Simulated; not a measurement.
# C2H4, a composed functional: a self-consistent calculation at fixed positions

Program: an electronic-structure code (development build), plane waves with its own PAW datasets. The system is an isolated atom, molecule or cluster in a periodic box.

## Input

Lengths are in Å, energies in eV and positions fractional. Keys for the starting density, mixing and convergence are left out.

```yaml
crystal:
  lattice:
    - [10.600032, 0.0, 0.0]
    - [0.0, 8.962204, 0.0]
    - [0.0, 0.0, 11.06823]
  atoms:
    - { symbol: C, position: [0.506106177, 0.497117709, 0.443010167] }
    - { symbol: C, position: [0.490480923, 0.49496403, 0.560100063] }
    - { symbol: H, position: [0.425109072, 0.52593415, 0.383862186] }
    - { symbol: H, position: [0.599182822, 0.481148571, 0.402427747] }
    - { symbol: H, position: [0.400817178, 0.512791323, 0.597138416] }
    - { symbol: H, position: [0.568572589, 0.47406585, 0.616137814] }
kpoints:
  mp_grid: { grid: [1, 1, 1], shift: [0.0, 0.0, 0.0] }
magnetization:
  spin_polarized: false
scf:
  occupations: { method: fermi_dirac }
  lower_state_search: "off"
hamiltonian:
  pseudopotentials: { kind: paw }
  xc: { exchange: r2scan, correlation: pbe }
basis:
  ecutwfc: 500
```

## Result

- Free energy: -567.4903 eV per cell, -94.5817 eV per atom (its zero depends on the PAW datasets)
- Energy extrapolated to zero smearing: -567.4903 eV per cell
- Valence electrons: 12
- k-points at the start of the run: 1
- Spin: not polarised

Electrons near each atom are the smooth valence density's integral over a sphere (radii in Å: C 1.06, H 0.66). The spheres may overlap, only waves up to 11 Å⁻¹ are summed, and the values aren't ionic charges.

| Atom | Electrons |
|---|---|
| C 1 | 4.61 |
| C 2 | 4.73 |
| H 3 | 0.86 |
| H 4 | 0.87 |
| H 5 | 0.93 |
| H 6 | 0.93 |

Long-wave Fourier components of the smooth valence density, as its integral over the cell times exp(-iG·r), in electrons:

| h k l | d, Å | Re | Im |
|---|---|---|---|
| 0 0 1 | 11.068 | -10.2 | 0.07 |
| 1 0 0 | 10.600 | -11.0 | -0.12 |
| 0 1 0 | 8.962 | -11.2 | -0.23 |
| 1 0 1 | 7.655 | 9.64 | 0.03 |
| 1 0 -1 | 7.655 | 9.22 | 0.17 |
| 0 1 1 | 6.965 | 9.69 | 0.14 |
| 0 1 -1 | 6.965 | 9.49 | 0.27 |
| 1 1 0 | 6.844 | 10.5 | 0.33 |
| 1 -1 0 | 6.844 | 10.1 | -0.10 |
| 1 1 1 | 5.821 | -9.28 | -0.23 |
| 1 1 -1 | 5.821 | -8.67 | -0.34 |
| 1 -1 1 | 5.821 | -8.79 | 0.18 |
| 1 -1 -1 | 5.821 | -8.58 | 0.01 |
| 0 0 2 | 5.534 | 5.98 | -0.10 |

This state isn't known to be the ground state.
